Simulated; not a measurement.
# Br6Ru2, PBE +U: a self-consistent calculation at fixed positions

Program: an electronic-structure code (development build), plane waves with its own PAW datasets. The cell is a slab in vacuum. It was generated, and needn't be a real material.

## Input

Lengths are in Å, energies in eV and positions fractional. Keys for the starting density, mixing and convergence are left out.

```yaml
crystal:
  lattice:
    - [6.353004, 0.0, 0.0]
    - [0.039129, 5.770476, 0.0]
    - [0.0, 0.0, 18.041985]
  atoms:
    - { symbol: Br, position: [0.921154, 0.243616, 0.043336] }
    - { symbol: Br, position: [0.22329, 0.749676, 0.04992] }
    - { symbol: Br, position: [0.908814, 0.168559, 0.255054] }
    - { symbol: Br, position: [0.735178, 0.717721, 0.163604] }
    - { symbol: Br, position: [0.433035, 0.200545, 0.161331] }
    - { symbol: Br, position: [0.279239, 0.673661, 0.246485] }
    - { symbol: Ru, position: [0.58786, 0.93676, 0.253521], spin: 2.0 }
    - { symbol: Ru, position: [0.597904, 0.43272, 0.258086], spin: -2.0 }
kpoints:
  mp_grid: { grid: [3, 3, 1], shift: [0.0, 0.0, 0.0] }
magnetization:
  spin_polarized: true
scf:
  occupations: { method: gaussian, width: 0.0535 }
hamiltonian:
  pseudopotentials: { kind: paw }
  xc: pbe
  hubbard:
    projectors: atomic
    sites: [{ species: Ru, l: d, u: 2.21, j: 0.73 }]
basis:
  ecutwfc: 420
```

## Result

- Free energy: -28451.0332 eV per cell, -3556.3792 eV per atom (its zero depends on the PAW datasets)
- Energy extrapolated to zero smearing: -28451.0279 eV per cell
- Valence electrons: 74
- k-points at the start of the run: 5
- Spin: collinear
- Total spin moment of the cell: about 1.3 μB

Electrons near each atom are the smooth valence density's integral over a sphere (radii in Å: Br 1.40, Ru 1.40). The spheres may overlap, only waves up to 11 Å⁻¹ are summed, and the values aren't ionic charges. The spin moments are the program's own, from other spheres that don't overlap.

| Atom | Electrons | Spin moment, μB |
|---|---|---|
| Br 1 | 5.79 | 0.66 |
| Br 2 | 5.79 | 0.65 |
| Br 3 | 6.15 | 0.01 |
| Br 4 | 6.19 | 0.06 |
| Br 5 | 6.07 | 0.03 |
| Br 6 | 6.14 | 0.02 |
| Ru 7 | 15.25 | 0.11 |
| Ru 8 | 15.06 | -0.29 |

Long-wave Fourier components of the smooth valence density, as its integral over the cell times exp(-iG·r), in electrons:

| h k l | d, Å | Re | Im |
|---|---|---|---|
| 0 0 1 | 18.042 | 19.1 | -60.5 |
| 0 0 2 | 9.021 | -37.6 | -16.0 |
| 1 0 0 | 6.353 | -19.2 | 13.3 |
| 0 0 3 | 6.014 | -0.79 | 29.3 |
| 1 0 1 | 5.992 | 17.9 | 20.6 |
| 1 0 -1 | 5.992 | -11.2 | -24.2 |
| 0 1 0 | 5.771 | 1.08 | -0.10 |
| 0 1 1 | 5.496 | 0.86 | -0.46 |
| 0 1 -1 | 5.496 | 0.57 | 1.18 |
| 1 0 2 | 5.194 | 25.0 | -15.2 |
| 1 0 -2 | 5.194 | 26.1 | -16.3 |
| 0 1 2 | 4.861 | 0.82 | -1.19 |
| 0 1 -2 | 4.861 | -1.53 | 0.78 |
| 0 0 4 | 4.511 | 32.3 | -4.72 |

This state isn't known to be the ground state.
